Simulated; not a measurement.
# TmRu2Si2, PBE: a self-consistent calculation at fixed positions

Program: an electronic-structure code (development build), plane waves with its own PAW datasets. The cell is a known structure type with other elements put in, then strained and with its atoms displaced. It was generated, and needn't be a real material.

## Input

Lengths are in Å, energies in eV and positions fractional. Keys for the starting density, mixing and convergence are left out.

```yaml
crystal:
  lattice:
    - [-0.026729, 4.188954, -0.013759]
    - [4.262137, -0.026729, -0.009546]
    - [2.128833, 2.097153, -4.747395]
  atoms:
    - { symbol: Tm, position: [0.979534, 0.008234, 0.010221] }
    - { symbol: Ru, position: [0.754409, 0.27367, 0.492539] }
    - { symbol: Ru, position: [0.26543, 0.758027, 0.507775] }
    - { symbol: Si, position: [0.35558, 0.361433, 0.253998] }
    - { symbol: Si, position: [0.640876, 0.639937, 0.737017] }
kpoints:
  mp_grid: { grid: [5, 5, 4], shift: [0.0, 0.0, 0.0] }
magnetization:
  spin_polarized: false
scf:
  occupations: { method: fermi_dirac }
  lower_state_search: "off"
hamiltonian:
  pseudopotentials: { kind: paw }
  xc: pbe
basis:
  ecutwfc: 420
```

## Result

- Free energy: -25944.1857 eV per cell, -5188.8371 eV per atom (its zero depends on the PAW datasets)
- Energy extrapolated to zero smearing: -25943.9567 eV per cell
- Valence electrons: 63
- k-points at the start of the run: 51
- Spin: not polarised

Electrons near each atom are the smooth valence density's integral over a sphere (radii in Å: Tm 1.40, Ru 1.40, Si 1.40). The spheres may overlap, only waves up to 11 Å⁻¹ are summed, and the values aren't ionic charges.

| Atom | Electrons |
|---|---|
| Tm 1 | 20.86 |
| Ru 2 | 15.41 |
| Ru 3 | 15.42 |
| Si 4 | 3.90 |
| Si 5 | 3.93 |

Long-wave Fourier components of the smooth valence density, as the integral over the cell of the density times exp(-iG·r), in electrons:

| h k l | d, Å | Re | Im |
|---|---|---|---|
| 0 0 1 | 4.736 | -7.00 | -1.22 |
| 0 1 1 | 3.893 | 15.0 | -2.15 |
| 0 1 0 | 3.880 | 14.3 | -0.80 |
| 1 0 1 | 3.840 | 16.9 | 0.92 |
| 1 0 0 | 3.821 | 14.5 | 2.32 |
| 1 -1 0 | 3.006 | -1.62 | 2.15 |
| 1 1 1 | 2.969 | -1.16 | 3.44 |
| 0 1 2 | 2.542 | 15.6 | -2.57 |
| 1 -1 1 | 2.540 | 30.1 | 2.23 |
| 1 -1 -1 | 2.536 | 29.8 | 4.03 |
| 0 1 -1 | 2.531 | 16.6 | 0.00 |
| 1 0 2 | 2.529 | 12.9 | 0.20 |
| 1 1 2 | 2.524 | 30.0 | -3.35 |
| 1 0 -1 | 2.513 | 14.5 | 2.70 |

This state isn't known to be the ground state. Spin polarisation was switched off, and a magnetic state may lie much lower.
